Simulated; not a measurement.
# F6VLi, r2SCAN: a self-consistent calculation at fixed positions

Program: an electronic-structure code (development build), plane waves with its own PAW datasets. The cell is a known structure type with other elements put in, at an estimated volume. It was generated, and needn't be a real material.

## Input

Lengths are in Å, energies in eV and positions fractional. Keys for the starting density, mixing and convergence are left out.

```yaml
crystal:
  lattice:
    - [0.0, 3.91917854, 3.91917854]
    - [3.91917854, 0.0, 3.91917854]
    - [3.91917854, 3.91917854, 0.0]
  atoms:
    - { symbol: F, position: [0.788, 0.212, 0.212] }
    - { symbol: F, position: [0.212, 0.788, 0.212] }
    - { symbol: F, position: [0.212, 0.788, 0.788] }
    - { symbol: F, position: [0.788, 0.212, 0.788] }
    - { symbol: F, position: [0.212, 0.212, 0.788] }
    - { symbol: F, position: [0.788, 0.788, 0.212] }
    - { symbol: V, position: [0.0, 0.0, 0.0] }
    - { symbol: Li, position: [0.5, 0.5, 0.5] }
kpoints:
  mp_grid: { grid: [4, 4, 4], shift: [0.0, 0.0, 0.0] }
magnetization:
  spin_polarized: true
scf:
  occupations: { method: fermi_dirac }
hamiltonian:
  pseudopotentials: { kind: paw }
  xc: r2scan
basis:
  ecutwfc: 500
```

## Result

- Free energy: -7985.7147 eV per cell, -998.2143 eV per atom (its zero depends on the PAW datasets)
- Energy extrapolated to zero smearing: -7985.7147 eV per cell
- Valence electrons: 58
- k-points at the start of the run: 8
- Spin: collinear, with every site's spin moment under 0.01 μB

Electrons near each atom are the smooth valence density's integral over a sphere (radii in Å: F 0.96, V 1.40, Li 1.40). The spheres may overlap, only waves up to 11 Å⁻¹ are summed, and the values aren't ionic charges.

| Atom | Electrons |
|---|---|
| F 1 | 6.84 |
| F 2 | 6.84 |
| F 3 | 6.84 |
| F 4 | 6.84 |
| F 5 | 6.84 |
| F 6 | 6.84 |
| V 7 | 17.60 |
| Li 8 | 2.46 |

Long-wave Fourier components of the smooth valence density, as the integral over the cell of the density times exp(-iG·r), in electrons:

| h k l | d, Å | Re | Im |
|---|---|---|---|
| 1 1 1 | 4.526 | 16.8 | 0.00 |
| 0 0 1 | 4.526 | 16.8 | 0.00 |
| 0 1 0 | 4.526 | 16.8 | 0.00 |
| 1 0 0 | 4.526 | 16.8 | 0.00 |
| 0 1 1 | 3.919 | 24.9 | 0.00 |
| 1 0 1 | 3.919 | 24.9 | 0.00 |
| 1 1 0 | 3.919 | 24.9 | 0.00 |
| 1 1 2 | 2.771 | 1.16 | 0.00 |
| 1 2 1 | 2.771 | 1.16 | 0.00 |
| 1 -1 0 | 2.771 | 1.16 | 0.00 |
| 2 1 1 | 2.771 | 1.16 | 0.00 |
| 0 1 -1 | 2.771 | 1.16 | 0.00 |
| 1 0 -1 | 2.771 | 1.16 | 0.00 |
| 0 1 2 | 2.363 | 3.30 | 0.00 |

This state isn't known to be the ground state.
